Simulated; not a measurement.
# IrF6S, LDA: a self-consistent calculation at fixed positions

Program: an electronic-structure code (development build), plane waves with its own PAW datasets. The cell is a known structure type with other elements put in, at an estimated volume. It was generated, and needn't be a real material.

## Input

Lengths are in Å, energies in eV and positions fractional. Keys for the starting density, mixing and convergence are left out.

```yaml
crystal:
  lattice:
    - [3.48572212, 2.01248694, 2.28802716]
    - [-3.48572212, 2.01248694, 2.28802716]
    - [0.0, -4.02496395, 2.28802716]
  atoms:
    - { symbol: Ir, position: [0.0, 0.0, 0.0] }
    - { symbol: F, position: [0.2369, 0.3236, 0.9315] }
    - { symbol: F, position: [0.9315, 0.2369, 0.3236] }
    - { symbol: F, position: [0.3236, 0.9315, 0.2369] }
    - { symbol: F, position: [0.7631, 0.6764, 0.0685] }
    - { symbol: F, position: [0.0685, 0.7631, 0.6764] }
    - { symbol: F, position: [0.6764, 0.0685, 0.7631] }
    - { symbol: S, position: [0.5, 0.5001, 0.5] }
kpoints:
  mp_grid: { grid: [4, 4, 4], shift: [0.0, 0.0, 0.0] }
magnetization:
  spin_polarized: false
scf:
  occupations: { method: fermi_dirac }
  lower_state_search: "off"
hamiltonian:
  pseudopotentials: { kind: paw }
  xc: lda
basis:
  ecutwfc: 420
```

## Result

- Free energy: -17285.8412 eV per cell, -2160.7301 eV per atom (its zero depends on the PAW datasets)
- Energy extrapolated to zero smearing: -17285.7216 eV per cell
- Valence electrons: 65
- k-points at the start of the run: 36
- Spin: not polarised

Electrons near each atom are the smooth valence density's integral over a sphere (radii in Å: Ir 1.40, F 0.96, S 1.32). The spheres may overlap, only waves up to 11 Å⁻¹ are summed, and the values aren't ionic charges.

| Atom | Electrons |
|---|---|
| Ir 1 | 17.75 |
| F 2 | 6.71 |
| F 3 | 6.71 |
| F 4 | 6.71 |
| F 5 | 6.71 |
| F 6 | 6.71 |
| F 7 | 6.71 |
| S 8 | 4.57 |

Long-wave Fourier components of the smooth valence density, as its integral over the cell times exp(-iG·r), in electrons:

| h k l | d, Å | Re | Im |
|---|---|---|---|
| 0 1 0 | 4.533 | 15.7 | 0.00 |
| 1 0 0 | 4.533 | 15.7 | 0.00 |
| 0 0 1 | 4.533 | 15.7 | 0.00 |
| 0 1 -1 | 3.486 | 10.8 | 0.00 |
| 1 0 -1 | 3.486 | 10.8 | 0.00 |
| 1 -1 0 | 3.486 | 10.8 | 0.00 |
| 1 1 0 | 2.984 | 6.87 | 0.00 |
| 0 1 1 | 2.984 | 6.87 | 0.00 |
| 1 0 1 | 2.984 | 6.87 | 0.00 |
| 1 1 -1 | 2.763 | 15.7 | 0.00 |
| 1 -1 1 | 2.763 | 15.7 | 0.00 |
| 1 -1 -1 | 2.763 | 15.7 | 0.00 |
| 1 1 1 | 2.288 | -21.0 | 0.00 |
| 0 2 0 | 2.267 | -0.06 | 0.00 |

This state isn't known to be the ground state.
